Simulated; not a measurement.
# Tb2ClTe4H4, a composed functional: a self-consistent calculation at fixed positions

Program: an electronic-structure code (development build), plane waves with its own PAW datasets. The cell is a crystal's, with a point defect. It was generated, and needn't be a real material.

## Input

Lengths are in Å, energies in eV and positions fractional. Keys for the starting density, mixing and convergence are left out.

```yaml
crystal:
  lattice:
    - [7.152946, 0.003145, 0.004377]
    - [0.001896, 4.370096, -0.015889]
    - [-2.679059, -0.027941, 7.350549]
  atoms:
    - { symbol: Tb, position: [0.304622, 0.251579, 0.126906] }
    - { symbol: Tb, position: [0.699167, 0.739176, 0.876346] }
    - { symbol: Cl, position: [0.755912, 0.242043, 0.560734] }
    - { symbol: Te, position: [0.104209, 0.749236, 0.91355] }
    - { symbol: Te, position: [0.900623, 0.249052, 0.088824] }
    - { symbol: H, position: [0.123223, 0.757019, 0.772715] }
    - { symbol: H, position: [0.878912, 0.251277, 0.226289] }
    - { symbol: Te, position: [0.566013, 0.755263, 0.168769] }
    - { symbol: Te, position: [0.439945, 0.247811, 0.837645] }
    - { symbol: H, position: [0.68338, 0.754468, 0.30571] }
    - { symbol: H, position: [0.309538, 0.246724, 0.695462] }
kpoints:
  mp_grid: { grid: [3, 4, 3], shift: [0.5, 0.5, 0.5] }
magnetization:
  spin_polarized: false
scf:
  occupations: { method: fermi_dirac, width: 0.0125 }
  lower_state_search: "off"
hamiltonian:
  pseudopotentials: { kind: paw }
  xc: { exchange: rpbe, correlation: pbe }
basis:
  ecutwfc: 420
```

## Result

- Free energy: -48979.1628 eV per cell, -4452.6512 eV per atom (its zero depends on the PAW datasets)
- Energy extrapolated to zero smearing: -48979.1481 eV per cell
- Valence electrons: 113
- k-points at the start of the run: 18
- Spin: not polarised

Electrons near each atom are the smooth valence density's integral over a sphere (radii in Å: Tb 1.40, Cl 1.28, Te 1.40, H 0.66). The spheres may overlap, only waves up to 11 Å⁻¹ are summed, and the values aren't ionic charges.

| Atom | Electrons |
|---|---|
| Tb 1 | 17.28 |
| Tb 2 | 17.24 |
| Cl 3 | 6.17 |
| Te 4 | 15.01 |
| Te 5 | 15.03 |
| H 6 | 1.29 |
| H 7 | 1.34 |
| Te 8 | 15.06 |
| Te 9 | 15.01 |
| H 10 | 1.41 |
| H 11 | 1.22 |

Long-wave Fourier components of the smooth valence density, as its integral over the cell times exp(-iG·r), in electrons:

| h k l | d, Å | Re | Im |
|---|---|---|---|
| 0 0 1 | 7.352 | 57.3 | 1.72 |
| 1 0 0 | 6.722 | -13.5 | 6.58 |
| 1 0 -1 | 6.109 | 2.23 | -6.02 |
| 0 1 0 | 4.370 | -0.24 | -5.30 |
| 1 0 1 | 4.285 | -4.54 | -4.66 |
| 1 0 -2 | 3.822 | 21.7 | 3.86 |
| 0 1 -1 | 3.769 | 9.14 | 4.88 |
| 0 1 1 | 3.745 | -10.6 | 3.46 |
| 0 0 2 | 3.676 | 0.16 | -2.97 |
| 1 -1 0 | 3.667 | 16.3 | -0.49 |
| 1 1 0 | 3.661 | -16.6 | -0.32 |
| 1 1 -1 | 3.562 | 6.69 | -2.53 |
| 2 0 -1 | 3.550 | -6.63 | 1.64 |
| 1 -1 -1 | 3.547 | -8.31 | 0.61 |

This state isn't known to be the ground state.
